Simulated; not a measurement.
# NdAs, PBE: a self-consistent calculation at fixed positions

Program: an electronic-structure code (development build), plane waves with its own PAW datasets. The cell is disordered. It was generated, and needn't be a real material.

## Input

Lengths are in Å, energies in eV and positions fractional. Keys for the starting density, mixing and convergence are left out.

```yaml
crystal:
  lattice:
    - [4.89534, 0.42683, 0.447204]
    - [0.613978, 4.191145, 0.205559]
    - [0.09759, 0.804177, 2.947776]
  atoms:
    - { symbol: Nd, position: [0.637291, 0.265597, 0.229419] }
    - { symbol: As, position: [0.193803, 0.894264, 0.837978] }
kpoints:
  mp_grid: { grid: [4, 5, 6], shift: [0.0, 0.5, 0.5] }
magnetization:
  spin_polarized: false
scf:
  occupations: { method: fermi_dirac }
  lower_state_search: "off"
hamiltonian:
  pseudopotentials: { kind: paw }
  xc: pbe
basis:
  ecutwfc: 420
```

## Result

- Free energy: -12186.8455 eV per cell, -6093.4228 eV per atom (its zero depends on the PAW datasets)
- Energy extrapolated to zero smearing: -12186.5489 eV per cell
- Valence electrons: 29
- k-points at the start of the run: 60
- Spin: not polarised

Electrons near each atom are the smooth valence density's integral over a sphere (radii in Å: Nd 1.40, As 1.40). The spheres may overlap, only waves up to 11 Å⁻¹ are summed, and the values aren't ionic charges.

| Atom | Electrons |
|---|---|
| Nd 1 | 11.60 |
| As 2 | 13.90 |

Long-wave Fourier components of the smooth valence density, as its integral over the cell times exp(-iG·r), in electrons:

| h k l | d, Å | Re | Im |
|---|---|---|---|
| 1 0 0 | 4.784 | -2.13 | -4.33 |
| 0 1 0 | 3.948 | 8.39 | -1.48 |
| 1 1 0 | 3.399 | 15.5 | -1.31 |
| 0 0 1 | 2.897 | 5.98 | 2.31 |
| 1 -1 0 | 2.782 | -7.08 | -13.3 |
| 0 1 1 | 2.744 | -6.78 | 9.26 |
| 1 1 1 | 2.632 | 11.9 | 0.12 |
| 1 0 1 | 2.565 | 12.2 | 2.05 |
| 1 0 -1 | 2.400 | -9.10 | -9.15 |
| 2 0 0 | 2.392 | -7.02 | -10.1 |
| 2 1 0 | 2.257 | -5.75 | -6.61 |
| 1 -1 -1 | 2.190 | -5.05 | -4.87 |
| 0 1 -1 | 2.068 | 10.2 | -3.31 |
| 2 1 1 | 2.027 | 5.68 | -1.70 |

This state isn't known to be the ground state.
